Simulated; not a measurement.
# NNd, r2SCAN +U with spin-orbit coupling: a self-consistent calculation at fixed positions

Program: an electronic-structure code (development build), plane waves with its own PAW datasets. The cell is a known structure type with other elements put in, at an estimated volume. It was generated, and needn't be a real material.

## Input

Lengths are in Å, energies in eV and positions fractional. Keys for the starting density, mixing and convergence are left out.

```yaml
crystal:
  lattice:
    - [0.0, 2.670652, 2.670652]
    - [2.670652, 0.0, 2.670652]
    - [2.670652, 2.670652, 0.0]
  atoms:
    - { symbol: "N", position: [0.0, 0.0, 0.0] }
    - { symbol: Nd, position: [0.5, 0.5, 0.5], spin: 3, spin_axis: [0.0, 0.70711, 0.70711] }
kpoints:
  mp_grid: { grid: [6, 6, 6], shift: [0.0, 0.0, 0.0] }
magnetization:
  noncollinear: true
  spin_orbit: true
scf:
  occupations: { method: fermi_dirac, width: 0.0168 }
hamiltonian:
  pseudopotentials: { kind: paw_fr }
  xc: r2scan
  hubbard:
    projectors: all-electron-ortho-atomic
    sites: [{ species: Nd, l: f, u_eff: 4.74 }]
basis:
  ecutwfc: 500
```

## Result

- Free energy: -7716.7949 eV per cell, -3858.3975 eV per atom (its zero depends on the PAW datasets)
- Energy extrapolated to zero smearing: -7716.7949 eV per cell
- Valence electrons: 19
- k-points at the start of the run: 46
- Spin: spinor wavefunctions
- Total spin moment of the cell: about (0.0, 2.1, 2.1) μB

Electrons near each atom are the smooth valence density's integral over a sphere (radii in Å: N 1.02, Nd 1.40). The spheres may overlap, only waves up to 11 Å⁻¹ are summed, and the values aren't ionic charges. The spin moments are the program's own, under a smooth weight round each atom that overlaps its neighbours', so an atom can show some of a neighbour's spin and they needn't add up to the total.

| Atom | Electrons | Spin moment (x, y, z), μB |
|---|---|---|
| N 1 | 4.71 | 0.00, -0.05, -0.05 |
| Nd 2 | 11.38 | 0.00, 2.00, 2.00 |

Eigenvalues of the Hubbard occupation matrices (spin and orbital together):

- Nd 2 4f: 0.00 0.00 0.00 0.00 0.00 0.01 0.01 0.01 0.02 0.02 0.02 1.00 1.00 1.00

Long-wave Fourier components of the smooth valence density, as its integral over the cell times exp(-iG·r), in electrons:

| h k l | d, Å | Re | Im |
|---|---|---|---|
| 0 0 1 | 3.084 | -3.11 | 0.00 |
| 0 1 0 | 3.084 | -3.11 | 0.00 |
| 1 0 0 | 3.084 | -3.11 | 0.00 |
| 1 1 1 | 3.084 | -3.11 | 0.00 |
| 0 1 1 | 2.671 | 8.74 | 0.00 |
| 1 0 1 | 2.671 | 8.74 | 0.00 |
| 1 1 0 | 2.671 | 8.74 | 0.00 |
| 0 1 -1 | 1.888 | 4.41 | 0.00 |
| 1 0 -1 | 1.888 | 4.41 | 0.00 |
| 1 1 2 | 1.888 | 4.41 | 0.00 |
| 1 2 1 | 1.888 | 4.41 | 0.00 |
| 1 -1 0 | 1.888 | 4.41 | 0.00 |
| 2 1 1 | 1.888 | 4.41 | 0.00 |
| 0 1 2 | 1.611 | -0.35 | 0.00 |

This state isn't known to be the ground state. An open f shell has many self-consistent states, and a run often ends in a higher one.
